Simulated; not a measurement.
# Ni2C2O6, PBE: a self-consistent calculation at fixed positions

Program: an electronic-structure code (development build), plane waves with its own PAW datasets. The cell is strained, with displaced atoms. It was generated, and needn't be a real material.

## Input

Lengths are in Å, energies in eV and positions fractional. Keys for the starting density, mixing and convergence are left out.

```yaml
crystal:
  lattice:
    - [4.610612, 0.006893, 0.005639]
    - [-2.299337, 4.013997, -0.009325]
    - [-2.297311, 1.327697, 4.894666]
  atoms:
    - { symbol: Ni, position: [0.00385, 0.001996, 0.992528] }
    - { symbol: Ni, position: [0.503894, 0.507583, 0.498934] }
    - { symbol: C, position: [0.237789, 0.729105, 0.747157] }
    - { symbol: C, position: [0.756288, 0.257659, 0.265049] }
    - { symbol: O, position: [0.970335, 0.464477, 0.750586] }
    - { symbol: O, position: [0.527784, 0.748745, 0.766434] }
    - { symbol: O, position: [0.25521, 0.040566, 0.737439] }
    - { symbol: O, position: [0.030599, 0.519582, 0.259085] }
    - { symbol: O, position: [0.47279, 0.240931, 0.258472] }
    - { symbol: O, position: [0.755217, 0.979691, 0.255458] }
kpoints:
  mp_grid: { grid: [5, 5, 4], shift: [0.0, 0.5, 0.0] }
magnetization:
  spin_polarized: false
scf:
  occupations: { method: methfessel_paxton, width: 0.0845 }
  lower_state_search: "off"
hamiltonian:
  pseudopotentials: { kind: paw }
  xc: pbe
basis:
  ecutwfc: 420
```

## Result

- Free energy: -15580.0187 eV per cell, -1558.0019 eV per atom (its zero depends on the PAW datasets)
- Energy extrapolated to zero smearing: -15580.0178 eV per cell
- Valence electrons: 80
- k-points at the start of the run: 51
- Spin: not polarised

Electrons near each atom are the smooth valence density's integral over a sphere (radii in Å: Ni 1.38, C 1.06, O 0.95). The spheres may overlap, only waves up to 11 Å⁻¹ are summed, and the values aren't ionic charges.

| Atom | Electrons |
|---|---|
| Ni 1 | 17.51 |
| Ni 2 | 17.58 |
| C 3 | 5.97 |
| C 4 | 6.18 |
| O 5 | 6.04 |
| O 6 | 6.01 |
| O 7 | 5.83 |
| O 8 | 6.02 |
| O 9 | 6.00 |
| O 10 | 5.93 |

Long-wave Fourier components of the smooth valence density, as the integral over the cell of the density times exp(-iG·r), in electrons:

| h k l | d, Å | Re | Im |
|---|---|---|---|
| 0 0 1 | 4.900 | -0.97 | 0.60 |
| 0 1 0 | 3.878 | -0.18 | -0.61 |
| 1 0 0 | 3.864 | 0.24 | 0.00 |
| 1 -1 -1 | 3.850 | 0.50 | -0.77 |
| 0 1 1 | 3.520 | 17.8 | 0.32 |
| 1 0 -1 | 3.515 | 17.4 | -1.04 |
| 1 -1 0 | 3.515 | 17.8 | 0.79 |
| 0 1 -1 | 2.716 | 34.2 | -0.20 |
| 1 0 1 | 2.708 | 34.0 | 0.09 |
| 1 -1 -2 | 2.699 | 35.8 | -1.08 |
| 0 0 2 | 2.450 | -1.52 | 2.88 |
| 1 -1 1 | 2.372 | 0.26 | 1.25 |
| 1 0 -2 | 2.369 | 0.84 | -0.31 |
| 0 1 2 | 2.369 | -0.08 | 1.49 |

This state isn't known to be the ground state. Spin polarisation was switched off, and a magnetic state may lie much lower.
